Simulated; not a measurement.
# Y2Co4, PBE0: a self-consistent calculation at fixed positions

Program: an electronic-structure code (development build), plane waves with its own PAW datasets. The cell is a known structure type with other elements put in, at an estimated volume. It was generated, and needn't be a real material.

## Input

Lengths are in Å, energies in eV and positions fractional. Keys for the starting density, mixing and convergence are left out.

```yaml
crystal:
  lattice:
    - [0.0, 3.62932, 3.62932]
    - [3.62932, 0.0, 3.62932]
    - [3.62932, 3.62932, 0.0]
  atoms:
    - { symbol: "Y", position: [0.0, 0.0, 0.0] }
    - { symbol: "Y", position: [0.25, 0.25, 0.25] }
    - { symbol: Co, position: [0.625, 0.625, 0.625] }
    - { symbol: Co, position: [0.125, 0.625, 0.625] }
    - { symbol: Co, position: [0.625, 0.625, 0.125] }
    - { symbol: Co, position: [0.625, 0.125, 0.625] }
kpoints:
  mp_grid: { grid: [3, 3, 3], shift: [0, 0, 0] }
magnetization:
  spin_polarized: false
scf:
  occupations: { method: fermi_dirac }
hamiltonian:
  pseudopotentials: { kind: paw }
  xc: pbe0
basis:
  ecutwfc: 420
```

## Result

The hybrid ran on the mesh above. Its free energy and density were then corrected to a 4×4×4 mesh, by adding the change that a PBE run showed between the two meshes.

- Free energy: -28195.4423 eV per cell, -4699.2404 eV per atom (its zero depends on the PAW datasets)
- Valence electrons: 90
- k-points at the start of the run: 4
- Spin: not polarised

Electrons near each atom are the smooth valence density's integral over a sphere (radii in Å: Y 1.40, Co 1.39). The spheres may overlap, only waves up to 11 Å⁻¹ are summed, and the values aren't ionic charges.

| Atom | Electrons |
|---|---|
| Y 1 | 9.00 |
| Y 2 | 9.00 |
| Co 3 | 16.77 |
| Co 4 | 16.77 |
| Co 5 | 16.77 |
| Co 6 | 16.77 |

Long-wave Fourier components of the smooth valence density, as its integral over the cell times exp(-iG·r), in electrons:

| h k l | d, Å | Re | Im |
|---|---|---|---|
| 0 0 1 | 4.191 | -13.3 | 13.3 |
| 0 1 0 | 4.191 | -13.3 | 13.3 |
| 1 0 0 | 4.191 | -13.3 | 13.3 |
| 1 1 1 | 4.191 | -13.3 | -13.3 |
| 0 1 -1 | 2.566 | 8.47 | 0.00 |
| 1 0 -1 | 2.566 | 8.47 | 0.00 |
| 1 1 2 | 2.566 | 8.47 | 0.00 |
| 1 2 1 | 2.566 | 8.47 | 0.00 |
| 1 -1 0 | 2.566 | 8.47 | 0.00 |
| 2 1 1 | 2.566 | 8.47 | 0.00 |
| 0 1 2 | 2.189 | 18.0 | 18.0 |
| 0 2 1 | 2.189 | 18.0 | 18.0 |
| 1 0 2 | 2.189 | 18.0 | 18.0 |
| 1 1 -1 | 2.189 | 18.0 | -18.0 |

This state isn't known to be the ground state.
